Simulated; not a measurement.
# WGe2, r2SCAN with spin-orbit coupling: a self-consistent calculation at fixed positions

Program: an electronic-structure code (development build), plane waves with its own PAW datasets. The cell is strained, with displaced atoms. It was generated, and needn't be a real material.

## Input

Lengths are in Å, energies in eV and positions fractional. Keys for the starting density, mixing and convergence are left out.

```yaml
crystal:
  lattice:
    - [-0.0257, 3.388062, 0.015876]
    - [3.404113, -0.0257, 0.038916]
    - [1.636929, 1.659854, -4.604194]
  atoms:
    - { symbol: W, position: [0.005405, 0.993886, 0.012876] }
    - { symbol: Ge, position: [0.312433, 0.322847, 0.347113] }
    - { symbol: Ge, position: [0.663602, 0.664815, 0.660274] }
kpoints:
  mp_grid: { grid: [6, 6, 4], shift: [0.0, 0.0, 0.0] }
magnetization:
  noncollinear: true
  spin_orbit: true
scf:
  occupations: { method: fermi_dirac }
hamiltonian:
  pseudopotentials: { kind: paw_fr }
  xc: r2scan
basis:
  ecutwfc: 500
```

## Result

- Free energy: -18971.9530 eV per cell, -6323.9843 eV per atom (its zero depends on the PAW datasets)
- Energy extrapolated to zero smearing: -18971.9264 eV per cell
- Valence electrons: 42
- k-points at the start of the run: 76
- Spin: spinor wavefunctions, with every site's spin moment under 0.01 μB

Electrons near each atom are the smooth valence density's integral over a sphere (radii in Å: W 1.40, Ge 1.40). The spheres may overlap, only waves up to 11 Å⁻¹ are summed, and the values aren't ionic charges.

| Atom | Electrons |
|---|---|
| W 1 | 12.04 |
| Ge 2 | 12.92 |
| Ge 3 | 12.88 |

Long-wave Fourier components of the smooth valence density, as its integral over the cell times exp(-iG·r), in electrons:

| h k l | d, Å | Re | Im |
|---|---|---|---|
| 0 0 1 | 4.630 | -2.50 | -0.55 |
| 0 1 0 | 3.218 | -1.70 | -0.07 |
| 1 0 0 | 3.191 | -1.20 | -0.95 |
| 1 0 1 | 3.172 | -2.14 | -1.41 |
| 0 1 1 | 3.171 | -1.61 | -0.48 |
| 1 -1 0 | 2.420 | 22.2 | 0.22 |
| 1 1 1 | 2.383 | 21.8 | 1.10 |
| 0 0 2 | 2.315 | -1.35 | -0.53 |
| 0 1 -1 | 2.313 | 21.2 | 1.61 |
| 1 0 -1 | 2.293 | 20.9 | 1.82 |
| 1 0 2 | 2.271 | 20.8 | -0.49 |
| 0 1 2 | 2.261 | 20.7 | -0.72 |
| 1 -1 1 | 2.153 | -3.78 | -0.80 |
| 1 1 0 | 2.139 | -4.31 | -0.97 |

This state isn't known to be the ground state.
